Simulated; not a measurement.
# NaF6P, r2SCAN: a self-consistent calculation at fixed positions

Program: an electronic-structure code (development build), plane waves with its own PAW datasets. The cell is strained, with displaced atoms. It was generated, and needn't be a real material.

## Input

Lengths are in Å, energies in eV and positions fractional. Keys for the starting density, mixing and convergence are left out.

```yaml
crystal:
  lattice:
    - [-0.052493, 3.892136, 3.837876]
    - [3.901134, -0.192261, 3.977644]
    - [3.773569, 3.904341, -0.064697]
  atoms:
    - { symbol: Na, position: [0.516192, 0.4879, 0.481099] }
    - { symbol: F, position: [0.80384, 0.177097, 0.22298] }
    - { symbol: F, position: [0.181691, 0.80702, 0.205848] }
    - { symbol: F, position: [0.173837, 0.761491, 0.846248] }
    - { symbol: F, position: [0.806924, 0.222784, 0.76657] }
    - { symbol: F, position: [0.185181, 0.213243, 0.824828] }
    - { symbol: F, position: [0.807754, 0.799584, 0.209478] }
    - { symbol: P, position: [0.064148, 0.974521, 0.964663] }
kpoints:
  mp_grid: { grid: [4, 4, 4], shift: [0.5, 0.5, 0.5] }
magnetization:
  spin_polarized: false
scf:
  occupations: { method: fermi_dirac }
  lower_state_search: "off"
hamiltonian:
  pseudopotentials: { kind: paw }
  xc: r2scan
basis:
  ecutwfc: 500
```

## Result

- Free energy: -7107.7875 eV per cell, -888.4734 eV per atom (its zero depends on the PAW datasets)
- Energy extrapolated to zero smearing: -7107.7875 eV per cell
- Valence electrons: 56
- k-points at the start of the run: 32
- Spin: not polarised

Electrons near each atom are the smooth valence density's integral over a sphere (radii in Å: Na 1.40, F 0.96, P 1.39). The spheres may overlap, only waves up to 11 Å⁻¹ are summed, and the values aren't ionic charges.

| Atom | Electrons |
|---|---|
| Na 1 | 8.26 |
| F 2 | 6.82 |
| F 3 | 7.00 |
| F 4 | 7.07 |
| F 5 | 6.75 |
| F 6 | 6.94 |
| F 7 | 6.86 |
| P 8 | 12.59 |

Long-wave Fourier components of the smooth valence density, as its integral over the cell times exp(-iG·r), in electrons:

| h k l | d, Å | Re | Im |
|---|---|---|---|
| 0 1 0 | 4.715 | 5.22 | -0.13 |
| 0 0 1 | 4.515 | 6.58 | -1.94 |
| 1 0 0 | 4.500 | 9.56 | 0.87 |
| 1 1 1 | 4.421 | 5.74 | -0.91 |
| 1 0 1 | 3.987 | 23.6 | -4.37 |
| 1 1 0 | 3.936 | 23.5 | 1.93 |
| 0 1 1 | 3.860 | 23.6 | 0.54 |
| 0 1 -1 | 2.875 | -0.56 | 5.09 |
| 1 -1 0 | 2.838 | 1.34 | -1.23 |
| 1 2 1 | 2.780 | 0.22 | -0.10 |
| 2 1 1 | 2.732 | 1.72 | 0.99 |
| 1 0 -1 | 2.732 | 2.75 | -5.61 |
| 1 1 2 | 2.713 | 0.14 | -0.46 |
| 1 -1 1 | 2.465 | -7.46 | -2.60 |

This state isn't known to be the ground state.
